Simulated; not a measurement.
# N6Mg6B2, r2SCAN: a self-consistent calculation at fixed positions

Program: an electronic-structure code (development build), plane waves with its own PAW datasets. The cell is a known structure type with other elements put in, at an estimated volume, with no exact symmetry. It was generated, and needn't be a real material.

## Input

Lengths are in Å, energies in eV and positions fractional. Keys for the starting density, mixing and convergence are left out.

```yaml
crystal:
  lattice:
    - [1.7430033, 3.02484646, 0.00117721]
    - [-1.74975647, 3.02875042, -0.00309512]
    - [0.0193292, -0.00500908, 15.7838268]
  atoms:
    - { symbol: "N", position: [0.338847, 0.336654, 0.252708] }
    - { symbol: "N", position: [0.664856, 0.676251, 0.750413] }
    - { symbol: "N", position: [0.010055, 0.989889, 0.085787] }
    - { symbol: "N", position: [0.003369, 0.013534, 0.584198] }
    - { symbol: "N", position: [0.000384, 0.029091, 0.418854] }
    - { symbol: "N", position: [0.006423, 0.00856, 0.918211] }
    - { symbol: Mg, position: [0.323404, 0.355741, 0.12185] }
    - { symbol: Mg, position: [0.678667, 0.647028, 0.625753] }
    - { symbol: Mg, position: [0.33882, 0.322998, 0.3747] }
    - { symbol: Mg, position: [0.664813, 0.675579, 0.878987] }
    - { symbol: Mg, position: [0.028914, 0.000405, 0.251277] }
    - { symbol: Mg, position: [0.991538, 0.995223, 0.747721] }
    - { symbol: B, position: [0.014231, 0.999109, 0.996826] }
    - { symbol: B, position: [0.99545, 0.003286, 0.501724] }
kpoints:
  mp_grid: { grid: [6, 6, 2], shift: [0.0, 0.0, 0.5] }
magnetization:
  spin_polarized: false
scf:
  occupations: { method: fermi_dirac, width: 0.0238 }
  lower_state_search: "off"
hamiltonian:
  pseudopotentials: { kind: paw }
  xc: r2scan
basis:
  ecutwfc: 500
```

## Result

- Free energy: -14194.1253 eV per cell, -1013.8661 eV per atom (its zero depends on the PAW datasets)
- Energy extrapolated to zero smearing: -14194.1253 eV per cell
- Valence electrons: 96
- k-points at the start of the run: 36
- Spin: not polarised

Electrons near each atom are the smooth valence density's integral over a sphere (radii in Å: N 1.02, Mg 1.40, B 1.15). The spheres may overlap, only waves up to 11 Å⁻¹ are summed, and the values aren't ionic charges.

| Atom | Electrons |
|---|---|
| N 1 | 5.05 |
| N 2 | 5.04 |
| N 3 | 5.15 |
| N 4 | 5.28 |
| N 5 | 5.25 |
| N 6 | 5.36 |
| Mg 7 | 9.57 |
| Mg 8 | 9.64 |
| Mg 9 | 9.67 |
| Mg 10 | 9.53 |
| Mg 11 | 9.69 |
| Mg 12 | 9.68 |
| B 13 | 4.58 |
| B 14 | 4.64 |

Long-wave Fourier components of the smooth valence density, as the integral over the cell of the density times exp(-iG·r), in electrons:

| h k l | d, Å | Re | Im |
|---|---|---|---|
| 0 0 1 | 15.784 | 0.01 | 0.02 |
| 0 0 2 | 7.892 | -13.0 | -0.12 |
| 0 0 3 | 5.261 | 1.54 | 0.19 |
| 0 0 4 | 3.946 | -11.8 | 0.51 |
| 0 0 5 | 3.157 | -2.45 | 0.36 |
| 0 1 0 | 3.028 | 12.5 | -0.58 |
| 1 1 0 | 3.027 | 13.4 | -1.88 |
| 1 0 0 | 3.022 | 13.5 | -1.28 |
| 0 1 -1 | 2.975 | 23.0 | 1.69 |
| 1 1 -1 | 2.973 | -21.9 | 1.27 |
| 0 1 1 | 2.973 | -23.6 | 2.39 |
| 1 1 1 | 2.972 | 21.6 | 0.57 |
| 1 0 1 | 2.969 | -25.5 | -0.34 |
| 1 0 -1 | 2.967 | 25.0 | -1.13 |

This state isn't known to be the ground state.
